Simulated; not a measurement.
# Fe2O6Y2, r2SCAN: a self-consistent calculation at fixed positions

Program: an electronic-structure code (development build), plane waves with its own PAW datasets. The cell is a known structure type with other elements put in, at an estimated volume. It was generated, and needn't be a real material.

## Input

Lengths are in Å, energies in eV and positions fractional. Keys for the starting density, mixing and convergence are left out.

```yaml
crystal:
  lattice:
    - [0.0, 3.9419514, 3.9419514]
    - [3.9419514, 0.0, 3.9419514]
    - [3.9419514, 3.9419514, 0.0]
  atoms:
    - { symbol: Fe, position: [0.0, 0.0, 0.0], spin: 5.0 }
    - { symbol: Fe, position: [0.5, 0.5, 0.5], spin: 5.0 }
    - { symbol: O, position: [0.75, 0.25, 0.25] }
    - { symbol: O, position: [0.25, 0.75, 0.75] }
    - { symbol: O, position: [0.25, 0.75, 0.25] }
    - { symbol: O, position: [0.75, 0.25, 0.75] }
    - { symbol: O, position: [0.25, 0.25, 0.75] }
    - { symbol: O, position: [0.75, 0.75, 0.25] }
    - { symbol: "Y", position: [0.25, 0.25, 0.25] }
    - { symbol: "Y", position: [0.75, 0.75, 0.75] }
kpoints:
  mp_grid: { grid: [4, 4, 4], shift: [0.0, 0.0, 0.0] }
magnetization:
  spin_polarized: true
scf:
  occupations: { method: fermi_dirac }
hamiltonian:
  pseudopotentials: { kind: paw }
  xc: r2scan
basis:
  ecutwfc: 500
```

## Result

- Free energy: -20111.7043 eV per cell, -2011.1704 eV per atom (its zero depends on the PAW datasets)
- Energy extrapolated to zero smearing: -20111.7041 eV per cell
- Valence electrons: 90
- k-points at the start of the run: 36 (the crystal's symmetry wasn't imposed)
- Spin: collinear
- Total spin moment of the cell: about 0.0 μB

Electrons near each atom are the smooth valence density's integral over a sphere (radii in Å: Fe 1.40, O 0.95, Y 1.40). The spheres may overlap, only waves up to 11 Å⁻¹ are summed, and the values aren't ionic charges. The spin moments are the program's own, from other spheres that don't overlap.

| Atom | Electrons | Spin moment, μB |
|---|---|---|
| Fe 1 | 16.21 | -3.79 |
| Fe 2 | 16.21 | 3.79 |
| O 3 | 5.72 | 0.00 |
| O 4 | 5.72 | 0.00 |
| O 5 | 5.72 | 0.00 |
| O 6 | 5.72 | 0.00 |
| O 7 | 5.72 | 0.00 |
| O 8 | 5.72 | 0.00 |
| Y 9 | 8.46 | 0.00 |
| Y 10 | 8.46 | 0.00 |

Long-wave Fourier components of the smooth valence density, as the integral over the cell of the density times exp(-iG·r), in electrons:

| h k l | d, Å | Re | Im |
|---|---|---|---|
| 0 1 1 | 3.942 | 22.5 | 0.00 |
| 1 0 1 | 3.942 | 22.5 | 0.00 |
| 1 1 0 | 3.942 | 22.5 | 0.00 |
| 1 -1 0 | 2.787 | 22.2 | 0.00 |
| 0 1 -1 | 2.787 | 22.2 | 0.00 |
| 1 0 -1 | 2.787 | 22.2 | 0.00 |
| 1 2 1 | 2.787 | 22.2 | 0.00 |
| 2 1 1 | 2.787 | 22.2 | 0.00 |
| 1 1 2 | 2.787 | 22.2 | 0.00 |
| 0 2 0 | 2.276 | -9.95 | 0.00 |
| 2 0 0 | 2.276 | -9.95 | 0.00 |
| 0 0 2 | 2.276 | -9.95 | 0.00 |
| 2 2 2 | 2.276 | -9.95 | 0.00 |
| 0 2 2 | 1.971 | 39.8 | 0.00 |

This state isn't known to be the ground state.
